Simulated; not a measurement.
# Li2P2H4O4, a composed functional: a self-consistent calculation at fixed positions

Program: an electronic-structure code (development build), plane waves with its own PAW datasets. The cell is strained, with displaced atoms. It was generated, and needn't be a real material.

## Input

Lengths are in Å, energies in eV and positions fractional. Keys for the starting density, mixing and convergence are left out.

```yaml
crystal:
  lattice:
    - [0.074899, 5.466212, 0.123792]
    - [4.635226, -2.667132, -0.129751]
    - [2.137937, -0.115928, -6.415707]
  atoms:
    - { symbol: Li, position: [0.264792, 0.023981, 0.980021] }
    - { symbol: Li, position: [0.776496, 0.040162, 0.001622] }
    - { symbol: P, position: [0.794716, 0.617726, 0.733093] }
    - { symbol: P, position: [0.18707, 0.417234, 0.25501] }
    - { symbol: H, position: [0.66321, 0.689184, 0.579675] }
    - { symbol: H, position: [0.977601, 0.302685, 0.425794] }
    - { symbol: H, position: [0.349809, 0.329049, 0.441538] }
    - { symbol: H, position: [0.035364, 0.714203, 0.589772] }
    - { symbol: O, position: [0.924686, 0.837508, 0.855274] }
    - { symbol: O, position: [0.094708, 0.181451, 0.126543] }
    - { symbol: O, position: [0.649431, 0.298217, 0.848714] }
    - { symbol: O, position: [0.352802, 0.710988, 0.148343] }
kpoints:
  mp_grid: { grid: [4, 4, 3], shift: [0.0, 0.5, 0.0] }
magnetization:
  spin_polarized: false
scf:
  occupations: { method: fermi_dirac }
  lower_state_search: "off"
hamiltonian:
  pseudopotentials: { kind: paw }
  xc: { exchange: { pbe: 0.5, rpw86: 0.5 }, correlation: pbe }
basis:
  ecutwfc: 420
```

## Result

- Free energy: -4284.5688 eV per cell, -357.0474 eV per atom (its zero depends on the PAW datasets)
- Energy extrapolated to zero smearing: -4284.5688 eV per cell
- Valence electrons: 44
- k-points at the start of the run: 24
- Spin: not polarised

Electrons near each atom are the smooth valence density's integral over a sphere (radii in Å: Li 1.40, P 1.39, H 0.66, O 0.95). The spheres may overlap, only waves up to 11 Å⁻¹ are summed, and the values aren't ionic charges.

| Atom | Electrons |
|---|---|
| Li 1 | 3.57 |
| Li 2 | 3.66 |
| P 3 | 8.31 |
| P 4 | 8.21 |
| H 5 | 0.86 |
| H 6 | 0.76 |
| H 7 | 0.68 |
| H 8 | 0.77 |
| O 9 | 5.89 |
| O 10 | 5.80 |
| O 11 | 6.01 |
| O 12 | 6.12 |

Long-wave Fourier components of the smooth valence density, as its integral over the cell times exp(-iG·r), in electrons:

| h k l | d, Å | Re | Im |
|---|---|---|---|
| 0 0 1 | 6.379 | 15.5 | 0.96 |
| 1 0 0 | 4.730 | 5.85 | -0.50 |
| 1 -1 0 | 4.559 | 5.28 | 0.04 |
| 0 1 0 | 4.409 | 0.82 | -0.58 |
| 0 1 1 | 4.364 | 3.83 | -0.51 |
| 1 -1 -1 | 4.142 | -15.7 | -0.93 |
| 1 0 1 | 4.078 | -14.2 | -0.36 |
| 1 0 -1 | 3.571 | 16.2 | -1.06 |
| 1 -1 1 | 3.389 | 15.7 | 1.41 |
| 0 0 2 | 3.189 | -2.25 | -0.18 |
| 0 1 -1 | 3.169 | 8.58 | -2.08 |
| 0 1 2 | 3.120 | 9.05 | -1.29 |
| 1 -1 -2 | 2.916 | -9.99 | 0.82 |
| 1 0 2 | 2.831 | -9.41 | -0.57 |

This state isn't known to be the ground state.
